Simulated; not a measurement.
# Si2ThOs2, LDA +U with spin-orbit coupling: a self-consistent calculation at fixed positions

Program: an electronic-structure code (development build), plane waves with its own PAW datasets. The cell is a known structure type with other elements put in, then strained and with its atoms displaced. It was generated, and needn't be a real material.

## Input

Lengths are in Å, energies in eV and positions fractional. Keys for the starting density, mixing and convergence are left out.

```yaml
crystal:
  lattice:
    - [-0.044012, 4.072808, -0.099265]
    - [4.132586, -0.044012, 0.070652]
    - [1.96186, 2.130207, -4.968085]
  atoms:
    - { symbol: Si, position: [0.388144, 0.374231, 0.242086] }
    - { symbol: Si, position: [0.631043, 0.616091, 0.751752] }
    - { symbol: Th, position: [0.990599, 0.009057, 0.991336] }
    - { symbol: Os, position: [0.748638, 0.250875, 0.487732], spin: 2, spin_axis: [0.34116, 0.37044, -0.86394] }
    - { symbol: Os, position: [0.285915, 0.761642, 0.493009], spin: 2, spin_axis: [0.34116, 0.37044, -0.86394] }
kpoints:
  mp_grid: { grid: [5, 5, 4], shift: [0.0, 0.5, 0.5] }
magnetization:
  noncollinear: true
  spin_orbit: true
scf:
  occupations: { method: cold, width: 0.0268 }
hamiltonian:
  pseudopotentials: { kind: paw_fr }
  xc: lda
  hubbard:
    projectors: all-electron-ortho-atomic
    sites: [{ species: Os, l: d, u_eff: 1.21 }]
basis:
  ecutwfc: 420
```

## Result

- Free energy: -36453.9636 eV per cell, -7290.7927 eV per atom (its zero depends on the PAW datasets)
- Energy extrapolated to zero smearing: -36453.9637 eV per cell
- Valence electrons: 52
- k-points at the start of the run: 100
- Spin: spinor wavefunctions, with every site's spin moment under 0.01 μB

Electrons near each atom are the smooth valence density's integral over a sphere (radii in Å: Si 1.40, Th 1.40, Os 1.40). The spheres may overlap, only waves up to 11 Å⁻¹ are summed, and the values aren't ionic charges.

| Atom | Electrons |
|---|---|
| Si 1 | 4.22 |
| Si 2 | 4.12 |
| Th 3 | 8.61 |
| Os 4 | 15.26 |
| Os 5 | 15.26 |

Eigenvalues of the Hubbard occupation matrices (spin and orbital together):

- Os 4 5d: 0.61 0.61 0.68 0.68 0.71 0.71 0.79 0.79 0.81 0.81
- Os 5 5d: 0.61 0.61 0.68 0.68 0.71 0.71 0.79 0.79 0.81 0.81

Long-wave Fourier components of the smooth valence density, as its integral over the cell times exp(-iG·r), in electrons:

| h k l | d, Å | Re | Im |
|---|---|---|---|
| 0 0 1 | 4.947 | -18.0 | -1.15 |
| 0 1 0 | 3.857 | 3.89 | -0.46 |
| 1 0 1 | 3.827 | 6.13 | 0.64 |
| 0 1 1 | 3.768 | 1.99 | -0.17 |
| 1 0 0 | 3.702 | 0.44 | 0.78 |
| 1 -1 0 | 2.928 | -12.1 | 1.47 |
| 1 1 1 | 2.870 | -11.7 | 1.70 |
| 1 0 2 | 2.623 | 1.36 | 0.42 |
| 0 1 -1 | 2.620 | 3.44 | -0.27 |
| 1 -1 1 | 2.586 | 17.9 | 0.32 |
| 0 1 2 | 2.537 | 4.37 | 0.27 |
| 1 0 -1 | 2.505 | 4.66 | -0.29 |
| 1 1 2 | 2.494 | 16.7 | -0.13 |
| 0 0 2 | 2.474 | 15.4 | 1.94 |

This state isn't known to be the ground state.
